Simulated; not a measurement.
# Pd2SmAl3, PBE: a self-consistent calculation at fixed positions

Program: an electronic-structure code (development build), plane waves with its own PAW datasets. The cell matches entry 1522065 of the Crystallography Open Database, at 1.031 times its volume per atom.

## Input

Lengths are in Å, energies in eV and positions fractional. Keys for the starting density, mixing and convergence are left out.

```yaml
crystal:
  lattice:
    - [5.4689863, 0.0, 0.0]
    - [-2.73449315, 4.73627893, 0.0]
    - [0.0, 0.0, 4.24306893]
  atoms:
    - { symbol: Pd, position: [0.3333, 0.6667, 0.0], spin: 1.0 }
    - { symbol: Pd, position: [0.6666, 0.3333, 0.0], spin: 1.0 }
    - { symbol: Sm, position: [0.0, 0.0, 0.0], spin: 5.0 }
    - { symbol: Al, position: [0.5, 0.0, 0.5] }
    - { symbol: Al, position: [0.5, 0.5, 0.5] }
    - { symbol: Al, position: [0.0, 0.5, 0.5] }
kpoints:
  mp_grid: { grid: [4, 4, 4], shift: [0.0, 0.0, 0.0] }
magnetization:
  spin_polarized: true
scf:
  occupations: { method: fermi_dirac }
hamiltonian:
  pseudopotentials: { kind: paw }
  xc: pbe
basis:
  ecutwfc: 420
```

## Result

- Free energy: -23807.4050 eV per cell, -3967.9008 eV per atom (its zero depends on the PAW datasets)
- Energy extrapolated to zero smearing: -23807.2431 eV per cell
- Valence electrons: 61
- k-points at the start of the run: 36 (the crystal's symmetry wasn't imposed)
- Spin: collinear
- Total spin moment of the cell: about 5.9 μB

Electrons near each atom are the smooth valence density's integral over a sphere (radii in Å: Pd 1.40, Sm 1.40, Al 1.40). The spheres may overlap, only waves up to 11 Å⁻¹ are summed, and the values aren't ionic charges. The spin moments are the program's own, from other spheres that don't overlap.

| Atom | Electrons | Spin moment, μB |
|---|---|---|
| Pd 1 | 17.43 | 0.01 |
| Pd 2 | 17.43 | 0.01 |
| Sm 3 | 13.71 | 5.55 |
| Al 4 | 2.25 | 0.01 |
| Al 5 | 2.25 | 0.01 |
| Al 6 | 2.25 | 0.01 |

Long-wave Fourier components of the smooth valence density, as its integral over the cell times exp(-iG·r), in electrons:

| h k l | d, Å | Re | Im |
|---|---|---|---|
| 1 0 0 | 4.736 | -4.50 | 0.00 |
| 1 -1 0 | 4.736 | -4.50 | 0.00 |
| 0 1 0 | 4.736 | -4.49 | 0.00 |
| 0 0 1 | 4.243 | 36.1 | 0.00 |
| 1 0 1 | 3.160 | -2.36 | 0.00 |
| 1 0 -1 | 3.160 | -2.36 | 0.00 |
| 1 -1 1 | 3.160 | -2.36 | 0.00 |
| 1 -1 -1 | 3.160 | -2.36 | 0.00 |
| 0 1 1 | 3.160 | -2.35 | 0.00 |
| 0 1 -1 | 3.160 | -2.35 | 0.00 |
| 2 -1 0 | 2.735 | 29.1 | 0.01 |
| 1 1 0 | 2.735 | 29.1 | 0.01 |
| 1 -2 0 | 2.735 | 29.1 | 0.01 |
| 2 0 0 | 2.368 | -2.46 | -0.01 |

This state isn't known to be the ground state. An open f shell has many self-consistent states, and a run often ends in a higher one.
